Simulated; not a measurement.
# Y2As2O8, PBE: a self-consistent calculation at fixed positions

Program: an electronic-structure code (development build), plane waves with its own PAW datasets. The cell is a slab in vacuum. It was generated, and needn't be a real material.

## Input

Lengths are in Å, energies in eV and positions fractional. Keys for the starting density, mixing and convergence are left out.

```yaml
crystal:
  lattice:
    - [5.738223, 0.0, 0.0]
    - [-1.973947, -5.60434, 0.0]
    - [0.0, 0.0, 13.64218]
  atoms:
    - { symbol: "Y", position: [0.257818, 0.749714, 0.194834] }
    - { symbol: "Y", position: [0.852993, 0.114821, 0.285381] }
    - { symbol: As, position: [0.028437, 0.975132, 0.022996] }
    - { symbol: As, position: [0.63244, 0.369971, 0.109004] }
    - { symbol: O, position: [0.572122, 0.786541, 0.299506] }
    - { symbol: O, position: [0.107088, 0.888966, 0.325827] }
    - { symbol: O, position: [0.197883, 0.438791, 0.301043] }
    - { symbol: O, position: [0.459051, 0.548639, 0.102629] }
    - { symbol: O, position: [0.56159, 0.090428, 0.179991] }
    - { symbol: O, position: [0.211952, 0.777733, 0.02501] }
    - { symbol: O, position: [0.902251, 0.420463, 0.17946] }
    - { symbol: O, position: [0.016668, 0.972258, 0.154034] }
kpoints:
  mp_grid: { grid: [4, 3, 1], shift: [0.0, 0.0, 0.0] }
magnetization:
  spin_polarized: false
scf:
  occupations: { method: fermi_dirac }
  lower_state_search: "off"
hamiltonian:
  pseudopotentials: { kind: paw }
  xc: pbe
basis:
  ecutwfc: 420
```

## Result

- Free energy: -21945.1172 eV per cell, -1828.7598 eV per atom (its zero depends on the PAW datasets)
- Energy extrapolated to zero smearing: -21944.9658 eV per cell
- Valence electrons: 100
- k-points at the start of the run: 7
- Spin: not polarised

Electrons near each atom are the smooth valence density's integral over a sphere (radii in Å: Y 1.40, As 1.40, O 0.95). The spheres may overlap, only waves up to 11 Å⁻¹ are summed, and the values aren't ionic charges.

| Atom | Electrons |
|---|---|
| Y 1 | 9.17 |
| Y 2 | 9.12 |
| As 3 | 14.45 |
| As 4 | 15.32 |
| O 5 | 5.47 |
| O 6 | 5.39 |
| O 7 | 5.39 |
| O 8 | 5.69 |
| O 9 | 5.73 |
| O 10 | 5.58 |
| O 11 | 5.72 |
| O 12 | 5.71 |

Long-wave Fourier components of the smooth valence density, as its integral over the cell times exp(-iG·r), in electrons:

| h k l | d, Å | Re | Im |
|---|---|---|---|
| 0 0 1 | 13.642 | 39.5 | -68.1 |
| 0 0 2 | 6.821 | -14.5 | -29.0 |
| 0 1 0 | 5.604 | 11.5 | 5.27 |
| 1 0 0 | 5.412 | 10.5 | -3.25 |
| 0 1 1 | 5.184 | 4.26 | -2.80 |
| 0 1 -1 | 5.184 | 2.49 | 4.57 |
| 1 0 1 | 5.031 | 4.39 | -3.60 |
| 1 0 -1 | 5.031 | 2.37 | 1.46 |
| 1 -1 0 | 4.763 | -1.00 | -5.09 |
| 0 0 3 | 4.547 | 4.69 | -5.05 |
| 1 -1 1 | 4.497 | 7.64 | -9.28 |
| 1 -1 -1 | 4.497 | 0.55 | -24.1 |
| 0 1 2 | 4.330 | -3.26 | 10.5 |
| 0 1 -2 | 4.330 | 9.07 | -4.97 |

This state isn't known to be the ground state.
